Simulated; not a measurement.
# La2S2O2Ag2, HSE06: a self-consistent calculation at fixed positions

Program: an electronic-structure code (development build), plane waves with its own PAW datasets. The cell is strained, with displaced atoms. It was generated, and needn't be a real material.

## Input

Lengths are in Å, energies in eV and positions fractional. Keys for the starting density, mixing and convergence are left out.

```yaml
crystal:
  lattice:
    - [4.285435, -0.050144, 0.125084]
    - [-0.050144, 4.023979, 0.128982]
    - [0.278741, 0.287426, 9.229085]
  atoms:
    - { symbol: La, position: [0.206039, 0.302852, 0.133967] }
    - { symbol: La, position: [0.75063, 0.740725, 0.84936] }
    - { symbol: S, position: [0.240704, 0.292974, 0.691481] }
    - { symbol: S, position: [0.822521, 0.743181, 0.298871] }
    - { symbol: O, position: [0.754548, 0.247892, 0.988148] }
    - { symbol: O, position: [0.303597, 0.72757, 0.99337] }
    - { symbol: Ag, position: [0.744576, 0.235954, 0.48675] }
    - { symbol: Ag, position: [0.26331, 0.786477, 0.51924] }
kpoints:
  mp_grid: { grid: [3, 3, 1], shift: [0, 0, 0] }
magnetization:
  spin_polarized: false
scf:
  occupations: { method: fermi_dirac }
hamiltonian:
  pseudopotentials: { kind: paw }
  xc: hse06
basis:
  ecutwfc: 420
```

## Result

The hybrid ran on the mesh above. Its free energy and density were then corrected to a 4×5×2 mesh, by adding the change that a PBE run showed between the two meshes.

- Free energy: -30646.8373 eV per cell, -3830.8547 eV per atom (its zero depends on the PAW datasets)
- Valence electrons: 84
- k-points at the start of the run: 5
- Spin: not polarised

Electrons near each atom are the smooth valence density's integral over a sphere (radii in Å: La 1.40, S 1.32, O 0.95, Ag 1.40). The spheres may overlap, only waves up to 11 Å⁻¹ are summed, and the values aren't ionic charges.

| Atom | Electrons |
|---|---|
| La 1 | 8.27 |
| La 2 | 8.19 |
| S 3 | 5.33 |
| S 4 | 5.32 |
| O 5 | 5.70 |
| O 6 | 5.76 |
| Ag 7 | 18.02 |
| Ag 8 | 18.07 |

Long-wave Fourier components of the smooth valence density, as its integral over the cell times exp(-iG·r), in electrons:

| h k l | d, Å | Re | Im |
|---|---|---|---|
| 0 0 1 | 9.203 | -15.8 | 1.86 |
| 0 0 2 | 4.601 | 32.1 | -0.59 |
| 1 0 0 | 4.279 | 0.41 | 0.18 |
| 0 1 0 | 4.017 | 0.56 | 0.05 |
| 1 0 1 | 3.973 | 1.42 | -2.59 |
| 1 0 -1 | 3.793 | -0.28 | 2.84 |
| 0 1 1 | 3.771 | -10.5 | 0.79 |
| 0 1 -1 | 3.598 | -1.92 | -0.35 |
| 1 0 2 | 3.232 | -22.3 | -0.93 |
| 0 1 2 | 3.127 | -1.76 | -0.71 |
| 0 0 3 | 3.068 | -18.1 | 2.28 |
| 1 0 -2 | 3.043 | 12.4 | 0.05 |
| 1 -1 0 | 2.969 | -21.8 | 2.77 |
| 0 1 -2 | 2.934 | 9.16 | -2.44 |

This state isn't known to be the ground state.
